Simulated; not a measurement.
# PIr2, PBE: a self-consistent calculation at fixed positions

Program: an electronic-structure code (development build), plane waves with its own PAW datasets. The cell matches entry 1011371 of the Crystallography Open Database, at 1.021 times its volume per atom.

## Input

Lengths are in Å, energies in eV and positions fractional. Keys for the starting density, mixing and convergence are left out.

```yaml
crystal:
  lattice:
    - [0.0, 2.786942, 2.786942]
    - [2.786942, 0.0, 2.786942]
    - [2.786942, 2.786942, 0.0]
  atoms:
    - { symbol: P, position: [0.0, 0.0, 0.0] }
    - { symbol: Ir, position: [0.25, 0.25, 0.25] }
    - { symbol: Ir, position: [0.75, 0.75, 0.75] }
kpoints:
  mp_grid: { grid: [6, 6, 6], shift: [0.0, 0.0, 0.0] }
magnetization:
  spin_polarized: false
scf:
  occupations: { method: fermi_dirac }
  lower_state_search: "off"
hamiltonian:
  pseudopotentials: { kind: paw }
  xc: pbe
basis:
  ecutwfc: 420
```

## Result

- Free energy: -24627.4958 eV per cell, -8209.1653 eV per atom (its zero depends on the PAW datasets)
- Energy extrapolated to zero smearing: -24627.4765 eV per cell
- Valence electrons: 39
- k-points at the start of the run: 16
- Spin: not polarised

Electrons near each atom are the smooth valence density's integral over a sphere (radii in Å: P 1.39, Ir 1.40). The spheres may overlap, only waves up to 11 Å⁻¹ are summed, and the values aren't ionic charges.

| Atom | Electrons |
|---|---|
| P 1 | 5.67 |
| Ir 2 | 16.30 |
| Ir 3 | 16.30 |

Long-wave Fourier components of the smooth valence density, as its integral over the cell times exp(-iG·r), in electrons:

| h k l | d, Å | Re | Im |
|---|---|---|---|
| 0 0 1 | 3.218 | 1.97 | 0.00 |
| 0 1 0 | 3.218 | 1.97 | 0.00 |
| 1 0 0 | 3.218 | 1.97 | 0.00 |
| 1 1 1 | 3.218 | 1.97 | 0.00 |
| 0 1 1 | 2.787 | -17.0 | 0.00 |
| 1 0 1 | 2.787 | -17.0 | 0.00 |
| 1 1 0 | 2.787 | -17.0 | 0.00 |
| 1 2 1 | 1.971 | 11.3 | 0.00 |
| 2 1 1 | 1.971 | 11.3 | 0.00 |
| 0 1 -1 | 1.971 | 11.3 | 0.00 |
| 1 0 -1 | 1.971 | 11.3 | 0.00 |
| 1 1 2 | 1.971 | 11.3 | 0.00 |
| 1 -1 0 | 1.971 | 11.3 | 0.00 |
| 1 1 -1 | 1.681 | -0.17 | 0.00 |

This state isn't known to be the ground state.
